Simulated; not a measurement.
# NaCrSe2, LC-ωPBE: a self-consistent calculation at fixed positions

Program: an electronic-structure code (development build), plane waves with its own PAW datasets. The cell matches entry 9012111 of the Crystallography Open Database, at 1.020 times its volume per atom.

## Input

Lengths are in Å, energies in eV and positions fractional. Keys for the starting density, mixing and convergence are left out.

```yaml
crystal:
  lattice:
    - [1.878681, 3.253965, 0.0]
    - [-1.878681, 3.253965, 0.0]
    - [0.0, -2.16931, 6.844323]
  atoms:
    - { symbol: Na, position: [0.5, 0.5, 0.5] }
    - { symbol: Cr, position: [0.0, 0.0, 0.0], spin: 3.0 }
    - { symbol: Se, position: [0.2656, 0.2656, 0.7968] }
    - { symbol: Se, position: [0.7344, 0.7344, 0.2032] }
kpoints:
  mp_grid: { grid: [6, 6, 3], shift: [0, 0, 0] }
magnetization:
  spin_polarized: true
scf:
  occupations: { method: fermi_dirac }
hamiltonian:
  pseudopotentials: { kind: paw }
  xc: lc_wpbe
basis:
  ecutwfc: 420
```

## Result

- Free energy: -15809.2211 eV per cell, -3952.3053 eV per atom (its zero depends on the PAW datasets)
- Energy extrapolated to zero smearing: -15809.2211 eV per cell
- Valence electrons: 55
- k-points at the start of the run: 34
- Spin: collinear
- Total spin moment of the cell: about 3.0 μB

Electrons near each atom are the smooth valence density's integral over a sphere (radii in Å: Na 1.40, Cr 1.40, Se 1.40). The spheres may overlap, only waves up to 11 Å⁻¹ are summed, and the values aren't ionic charges. The spin moments are the program's own, from other spheres that don't overlap.

| Atom | Electrons | Spin moment, μB |
|---|---|---|
| Na 1 | 8.28 | -0.01 |
| Cr 2 | 13.07 | 3.04 |
| Se 3 | 15.19 | -0.12 |
| Se 4 | 15.19 | -0.12 |

Long-wave Fourier components of the smooth valence density, as its integral over the cell times exp(-iG·r), in electrons:

| h k l | d, Å | Re | Im |
|---|---|---|---|
| 0 0 1 | 6.844 | 13.0 | 0.00 |
| 0 0 2 | 3.422 | -2.74 | 0.00 |
| 0 1 0 | 3.214 | 0.63 | 0.00 |
| 1 1 -1 | 3.214 | 0.63 | 0.00 |
| 1 0 0 | 3.214 | 0.63 | 0.00 |
| 0 1 -1 | 3.102 | -5.75 | 0.00 |
| 1 1 0 | 3.102 | -5.75 | 0.00 |
| 1 0 -1 | 3.102 | -5.75 | 0.00 |
| 0 1 1 | 2.748 | 34.1 | 0.00 |
| 1 0 1 | 2.748 | 34.1 | 0.00 |
| 1 1 -2 | 2.748 | 34.1 | 0.00 |
| 1 1 1 | 2.550 | -7.05 | 0.00 |
| 0 1 -2 | 2.550 | -7.05 | 0.00 |
| 1 0 -2 | 2.550 | -7.05 | 0.00 |

This state isn't known to be the ground state.
